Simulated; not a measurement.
# Cr2F6, LDA: a self-consistent calculation at fixed positions

Program: an electronic-structure code (development build), plane waves with its own PAW datasets. The cell is disordered. It was generated, and needn't be a real material.

## Input

Lengths are in Å, energies in eV and positions fractional. Keys for the starting density, mixing and convergence are left out.

```yaml
crystal:
  lattice:
    - [4.502501, 0.240003, -0.841334]
    - [0.28248, 4.564713, 0.544309]
    - [-0.327719, 0.015654, 4.871884]
  atoms:
    - { symbol: Cr, position: [0.289372, 0.575561, 0.742198] }
    - { symbol: Cr, position: [0.951477, 0.131735, 0.034303] }
    - { symbol: F, position: [0.457003, 0.061171, 0.717226] }
    - { symbol: F, position: [0.507123, 0.946726, 0.181377] }
    - { symbol: F, position: [0.773848, 0.445667, 0.511899] }
    - { symbol: F, position: [0.028714, 0.087105, 0.555615] }
    - { symbol: F, position: [0.808089, 0.630079, 0.156344] }
    - { symbol: F, position: [0.418534, 0.278269, 0.356901] }
kpoints:
  mp_grid: { grid: [4, 4, 4], shift: [0.0, 0.5, 0.0] }
magnetization:
  spin_polarized: false
scf:
  occupations: { method: fermi_dirac }
  lower_state_search: "off"
hamiltonian:
  pseudopotentials: { kind: paw }
  xc: lda
basis:
  ecutwfc: 420
```

## Result

- Free energy: -11389.4219 eV per cell, -1423.6777 eV per atom (its zero depends on the PAW datasets)
- Energy extrapolated to zero smearing: -11389.1042 eV per cell
- Valence electrons: 70
- k-points at the start of the run: 32
- Spin: not polarised

Electrons near each atom are the smooth valence density's integral over a sphere (radii in Å: Cr 1.40, F 0.96). The spheres may overlap, only waves up to 11 Å⁻¹ are summed, and the values aren't ionic charges.

| Atom | Electrons |
|---|---|
| Cr 1 | 12.37 |
| Cr 2 | 12.40 |
| F 3 | 6.57 |
| F 4 | 6.53 |
| F 5 | 6.53 |
| F 6 | 6.57 |
| F 7 | 6.53 |
| F 8 | 6.52 |

Long-wave Fourier components of the smooth valence density, as its integral over the cell times exp(-iG·r), in electrons:

| h k l | d, Å | Re | Im |
|---|---|---|---|
| 0 0 1 | 4.680 | -0.81 | 1.77 |
| 0 1 0 | 4.539 | 3.42 | -10.4 |
| 1 0 0 | 4.408 | -0.52 | -0.95 |
| 1 0 -1 | 3.734 | -8.20 | 4.40 |
| 0 1 1 | 3.522 | 5.40 | -0.27 |
| 1 1 0 | 3.379 | 1.90 | -4.67 |
| 0 1 -1 | 3.045 | 8.69 | 8.43 |
| 1 -1 0 | 2.982 | 0.81 | 4.27 |
| 1 -1 -1 | 2.898 | 9.09 | 17.3 |
| 1 1 -1 | 2.869 | 5.64 | -11.7 |
| 1 0 1 | 2.857 | 18.2 | 3.09 |
| 1 1 1 | 2.626 | -5.61 | 8.76 |
| 0 0 2 | 2.340 | -2.60 | -12.7 |
| 1 0 -2 | 2.336 | 13.7 | 19.3 |

This state isn't known to be the ground state.
